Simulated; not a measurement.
# F6Ta3Be2Te2, r2SCAN: a self-consistent calculation at fixed positions

Program: an electronic-structure code (development build), plane waves with its own PAW datasets. The cell is a stack of two films. It was generated, and needn't be a real material.

## Input

Lengths are in Å, energies in eV and positions fractional. Keys for the starting density, mixing and convergence are left out.

```yaml
crystal:
  lattice:
    - [3.708045, 0.019536, 0.026543]
    - [1.837104, -3.264154, -0.014548]
    - [0.112041, 0.135593, 15.743656]
  atoms:
    - { symbol: F, position: [0.806308, 0.037427, 0.02254] }
    - { symbol: F, position: [0.165636, 0.371354, 0.180989] }
    - { symbol: F, position: [0.492789, 0.706633, 0.346966] }
    - { symbol: F, position: [0.48557, 0.711825, 0.103734] }
    - { symbol: F, position: [0.80606, 0.048414, 0.264526] }
    - { symbol: F, position: [0.14381, 0.366923, 0.430403] }
    - { symbol: Ta, position: [0.80714, 0.049989, 0.141811] }
    - { symbol: Ta, position: [0.15919, 0.362402, 0.305308] }
    - { symbol: Ta, position: [0.486879, 0.718191, 0.471807] }
    - { symbol: Be, position: [0.269228, 0.00133, 0.611601] }
    - { symbol: Be, position: [0.61017, 0.327342, 0.840342] }
    - { symbol: Te, position: [0.615214, 0.330165, 0.669994] }
    - { symbol: Te, position: [0.937775, 0.677904, 0.894698] }
kpoints:
  mp_grid: { grid: [6, 6, 2], shift: [0.0, 0.5, 0.5] }
magnetization:
  spin_polarized: true
scf:
  occupations: { method: fermi_dirac, width: 0.0446 }
hamiltonian:
  pseudopotentials: { kind: paw }
  xc: r2scan
basis:
  ecutwfc: 500
```

## Result

- Free energy: -48861.3909 eV per cell, -3758.5685 eV per atom (its zero depends on the PAW datasets)
- Energy extrapolated to zero smearing: -48861.3789 eV per cell
- Valence electrons: 117
- k-points at the start of the run: 36
- Spin: collinear
- Total spin moment of the cell: about -0.9 μB

Electrons near each atom are the smooth valence density's integral over a sphere (radii in Å: F 0.96, Ta 1.40, Be 1.31, Te 1.40). The spheres may overlap, only waves up to 11 Å⁻¹ are summed, and the values aren't ionic charges. The spin moments are the program's own, from other spheres that don't overlap.

| Atom | Electrons | Spin moment, μB |
|---|---|---|
| F 1 | 6.82 | -0.07 |
| F 2 | 6.90 | 0.02 |
| F 3 | 6.88 | 0.01 |
| F 4 | 6.77 | -0.04 |
| F 5 | 6.91 | 0.00 |
| F 6 | 6.87 | 0.01 |
| Ta 7 | 11.64 | -0.62 |
| Ta 8 | 11.62 | 0.84 |
| Ta 9 | 11.18 | -0.47 |
| Be 10 | 2.25 | 0.00 |
| Be 11 | 2.06 | 0.00 |
| Te 12 | 14.28 | -0.02 |
| Te 13 | 14.33 | -0.01 |

Long-wave Fourier components of the smooth valence density, as its integral over the cell times exp(-iG·r), in electrons:

| h k l | d, Å | Re | Im |
|---|---|---|---|
| 0 0 1 | 15.741 | 0.02 | -24.6 |
| 0 0 2 | 7.870 | -5.62 | 1.04 |
| 0 0 3 | 5.247 | 1.84 | -0.42 |
| 0 0 4 | 3.935 | -17.2 | 14.7 |
| 0 1 0 | 3.273 | -7.58 | -1.29 |
| 1 0 0 | 3.240 | -0.57 | 10.8 |
| 0 1 -1 | 3.216 | 14.0 | 13.1 |
| 1 1 0 | 3.212 | 0.93 | 9.39 |
| 0 1 1 | 3.194 | 9.04 | 0.47 |
| 1 0 1 | 3.187 | 6.94 | 9.85 |
| 1 0 -1 | 3.161 | 25.2 | 17.3 |
| 1 1 1 | 3.150 | -4.68 | 24.5 |
| 0 0 5 | 3.148 | -23.9 | -11.8 |
| 1 1 -1 | 3.145 | 3.10 | 9.26 |

This state isn't known to be the ground state.
